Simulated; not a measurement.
# Ga2Ti2Fe4, r2SCAN: a self-consistent calculation at fixed positions

Program: an electronic-structure code (development build), plane waves with its own PAW datasets. The cell is a slab in vacuum. It was generated, and needn't be a real material.

## Input

Lengths are in Å, energies in eV and positions fractional. Keys for the starting density, mixing and convergence are left out.

```yaml
crystal:
  lattice:
    - [4.043066, 0.0, 0.0]
    - [2.137358, 3.559921, 0.0]
    - [0.0, 0.0, 17.524249]
  atoms:
    - { symbol: Ga, position: [0.218463, 0.215288, 0.11996], spin: 0.0 }
    - { symbol: Ga, position: [0.564129, 0.532874, 0.317239], spin: 0.0 }
    - { symbol: Ti, position: [0.536703, 0.534164, 0.026618], spin: 1.0 }
    - { symbol: Ti, position: [0.904755, 0.870458, 0.216388], spin: 1.0 }
    - { symbol: Fe, position: [0.561279, 0.527696, 0.165246], spin: 4.0 }
    - { symbol: Fe, position: [0.928569, 0.856244, 0.366295], spin: 4.0 }
    - { symbol: Fe, position: [0.880617, 0.900939, 0.068527], spin: 4.0 }
    - { symbol: Fe, position: [0.247149, 0.176333, 0.268432], spin: 4.0 }
kpoints:
  mp_grid: { grid: [5, 5, 1], shift: [0.0, 0.5, 0.0] }
magnetization:
  spin_polarized: true
scf:
  occupations: { method: fermi_dirac }
hamiltonian:
  pseudopotentials: { kind: paw }
  xc: r2scan
basis:
  ecutwfc: 500
```

## Result

- Free energy: -30530.2040 eV per cell, -3816.2755 eV per atom (its zero depends on the PAW datasets)
- Energy extrapolated to zero smearing: -30530.0953 eV per cell
- Valence electrons: 114
- k-points at the start of the run: 13
- Spin: collinear
- Total spin moment of the cell: about 6.6 μB

Electrons near each atom are the smooth valence density's integral over a sphere (radii in Å: Ga 1.40, Ti 1.40, Fe 1.40). The spheres may overlap, only waves up to 11 Å⁻¹ are summed, and the values aren't ionic charges. The spin moments are the program's own, from other spheres that don't overlap.

| Atom | Electrons | Spin moment, μB |
|---|---|---|
| Ga 1 | 12.58 | -0.03 |
| Ga 2 | 12.46 | -0.07 |
| Ti 3 | 10.98 | -1.04 |
| Ti 4 | 11.28 | -0.77 |
| Fe 5 | 16.08 | 2.02 |
| Fe 6 | 15.30 | 2.91 |
| Fe 7 | 15.96 | 2.11 |
| Fe 8 | 15.84 | 2.42 |

Long-wave Fourier components of the smooth valence density, as the integral over the cell of the density times exp(-iG·r), in electrons:

| h k l | d, Å | Re | Im |
|---|---|---|---|
| 0 0 1 | 17.524 | 28.2 | -81.7 |
| 0 0 2 | 8.762 | -21.1 | -17.7 |
| 0 0 3 | 5.841 | 12.8 | -11.3 |
| 0 0 4 | 4.381 | -8.88 | -22.0 |
| 1 1 0 | 3.564 | 12.4 | 6.91 |
| 0 1 0 | 3.560 | 1.26 | 8.06 |
| 0 0 5 | 3.505 | -5.78 | 1.76 |
| 1 1 1 | 3.493 | 6.67 | -6.75 |
| 1 1 -1 | 3.493 | 2.57 | 3.13 |
| 0 1 1 | 3.489 | -1.32 | -3.95 |
| 0 1 -1 | 3.489 | -6.14 | -0.73 |
| 1 0 0 | 3.466 | 0.65 | 6.64 |
| 1 0 1 | 3.400 | -5.08 | 1.52 |
| 1 0 -1 | 3.400 | -6.87 | 2.69 |

This state isn't known to be the ground state.
